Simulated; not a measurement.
# Lu6Sb2O6, r2SCAN: a self-consistent calculation at fixed positions

Program: an electronic-structure code (development build), plane waves with its own PAW datasets. The cell is a known structure type with other elements put in, at an estimated volume. It was generated, and needn't be a real material.

## Input

Lengths are in Å, energies in eV and positions fractional. Keys for the starting density, mixing and convergence are left out.

```yaml
crystal:
  lattice:
    - [0.0, 3.779948, 0.0]
    - [6.435742, -1.889974, 0.0]
    - [-0.974945, 1.889974, -10.178788]
  atoms:
    - { symbol: Lu, position: [0.11994, 0.79659, 0.55671] }
    - { symbol: Lu, position: [0.88006, 0.20341, 0.44329] }
    - { symbol: Lu, position: [0.34264, 0.89186, 0.20658] }
    - { symbol: Lu, position: [0.65736, 0.10814, 0.79342] }
    - { symbol: Lu, position: [0.8723, 0.64608, 0.90148] }
    - { symbol: Lu, position: [0.1277, 0.35392, 0.09852] }
    - { symbol: Sb, position: [0.38204, 0.44508, 0.681] }
    - { symbol: Sb, position: [0.61796, 0.55492, 0.319] }
    - { symbol: O, position: [0.3132, 0.0343, 0.4079] }
    - { symbol: O, position: [0.6868, 0.9657, 0.5921] }
    - { symbol: O, position: [0.3341, 0.6851, 0.0169] }
    - { symbol: O, position: [0.6659, 0.3149, 0.9831] }
    - { symbol: O, position: [0.9355, 0.064, 0.193] }
    - { symbol: O, position: [0.0645, 0.936, 0.807] }
kpoints:
  mp_grid: { grid: [5, 3, 2], shift: [0.5, 0.0, 0.5] }
magnetization:
  spin_polarized: false
scf:
  occupations: { method: fermi_dirac }
  lower_state_search: "off"
hamiltonian:
  pseudopotentials: { kind: paw }
  xc: r2scan
basis:
  ecutwfc: 500
```

## Result

- Free energy: -104899.2346 eV per cell, -7492.8025 eV per atom (its zero depends on the PAW datasets)
- Energy extrapolated to zero smearing: -104899.2337 eV per cell
- Valence electrons: 216
- k-points at the start of the run: 15
- Spin: not polarised

Electrons near each atom are the smooth valence density's integral over a sphere (radii in Å: Lu 1.40, Sb 1.40, O 0.95). The spheres may overlap, only waves up to 11 Å⁻¹ are summed, and the values aren't ionic charges.

| Atom | Electrons |
|---|---|
| Lu 1 | 22.90 |
| Lu 2 | 22.90 |
| Lu 3 | 23.03 |
| Lu 4 | 23.03 |
| Lu 5 | 22.98 |
| Lu 6 | 22.98 |
| Sb 7 | 13.35 |
| Sb 8 | 13.35 |
| O 9 | 5.82 |
| O 10 | 5.82 |
| O 11 | 5.75 |
| O 12 | 5.75 |
| O 13 | 5.75 |
| O 14 | 5.75 |

Long-wave Fourier components of the smooth valence density, as its integral over the cell times exp(-iG·r), in electrons:

| h k l | d, Å | Re | Im |
|---|---|---|---|
| 0 0 1 | 10.179 | 0.93 | 0.00 |
| 0 1 0 | 6.406 | 12.7 | 0.00 |
| 0 1 -1 | 5.671 | -19.6 | 0.00 |
| 0 1 1 | 5.203 | -28.7 | 0.00 |
| 0 0 2 | 5.089 | 0.46 | 0.00 |
| 0 1 -2 | 4.184 | -23.0 | 0.00 |
| 0 1 2 | 3.812 | -15.3 | 0.00 |
| 1 0 0 | 3.586 | 18.0 | 0.00 |
| 1 -1 1 | 3.586 | 18.0 | 0.00 |
| 1 0 1 | 3.553 | -28.7 | 0.00 |
| 1 -1 0 | 3.553 | -28.7 | 0.00 |
| 0 0 3 | 3.393 | -33.5 | 0.00 |
| 1 0 -1 | 3.234 | 23.6 | 0.00 |
| 1 -1 2 | 3.234 | 23.6 | 0.00 |

This state isn't known to be the ground state.
